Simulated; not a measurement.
# Br8Pa2, PBE: a self-consistent calculation at fixed positions

Program: an electronic-structure code (development build), plane waves with its own PAW datasets. The cell matches entry 1527192 of the Crystallography Open Database, at 0.974 times its volume per atom.

## Input

Lengths are in Å, energies in eV and positions fractional. Keys for the starting density, mixing and convergence are left out.

```yaml
crystal:
  lattice:
    - [-4.37332, 4.37332, 3.94362]
    - [4.37332, -4.37332, 3.94362]
    - [4.37332, 4.37332, -3.94362]
  atoms:
    - { symbol: Br, position: [0.361, 0.804, 0.557] }
    - { symbol: Br, position: [0.804, 0.747, 0.443] }
    - { symbol: Br, position: [0.747, 0.804, 0.943] }
    - { symbol: Br, position: [0.804, 0.361, 0.057] }
    - { symbol: Br, position: [0.639, 0.196, 0.443] }
    - { symbol: Br, position: [0.196, 0.639, 0.943] }
    - { symbol: Br, position: [0.253, 0.196, 0.057] }
    - { symbol: Br, position: [0.196, 0.253, 0.557] }
    - { symbol: Pa, position: [0.125, 0.875, 0.25] }
    - { symbol: Pa, position: [0.875, 0.125, 0.75] }
kpoints:
  mp_grid: { grid: [3, 3, 3], shift: [0.0, 0.0, 0.0] }
magnetization:
  spin_polarized: false
scf:
  occupations: { method: fermi_dirac }
  lower_state_search: "off"
hamiltonian:
  pseudopotentials: { kind: paw }
  xc: pbe
basis:
  ecutwfc: 420
```

## Result

- Free energy: -49575.0000 eV per cell, -4957.5000 eV per atom (its zero depends on the PAW datasets)
- Energy extrapolated to zero smearing: -49574.7061 eV per cell
- Valence electrons: 82
- k-points at the start of the run: 6
- Spin: not polarised

Electrons near each atom are the smooth valence density's integral over a sphere (radii in Å: Br 1.40, Pa 1.40). The spheres may overlap, only waves up to 11 Å⁻¹ are summed, and the values aren't ionic charges.

| Atom | Electrons |
|---|---|
| Br 1 | 6.16 |
| Br 2 | 6.16 |
| Br 3 | 6.16 |
| Br 4 | 6.16 |
| Br 5 | 6.16 |
| Br 6 | 6.16 |
| Br 7 | 6.16 |
| Br 8 | 6.16 |
| Pa 9 | 9.71 |
| Pa 10 | 9.71 |

Long-wave Fourier components of the smooth valence density, as its integral over the cell times exp(-iG·r), in electrons:

| h k l | d, Å | Re | Im |
|---|---|---|---|
| 0 1 0 | 5.857 | 13.5 | 0.00 |
| 0 1 -1 | 5.857 | -13.5 | 0.00 |
| 1 0 0 | 5.857 | 13.5 | 0.00 |
| 1 0 -1 | 5.857 | 13.5 | 0.00 |
| 1 -1 1 | 4.373 | -19.6 | 0.00 |
| 1 -1 -1 | 4.373 | 19.6 | 0.00 |
| 0 1 1 | 3.504 | -0.08 | 0.00 |
| 0 1 -2 | 3.504 | 0.08 | 0.00 |
| 1 0 1 | 3.504 | 0.08 | 0.00 |
| 1 0 -2 | 3.504 | 0.08 | 0.00 |
| 1 -2 0 | 3.504 | 0.08 | 0.00 |
| 1 -2 1 | 3.504 | 0.08 | 0.00 |
| 2 -1 0 | 3.504 | 0.08 | 0.00 |
| 2 -1 -1 | 3.504 | -0.08 | 0.00 |

This state isn't known to be the ground state.
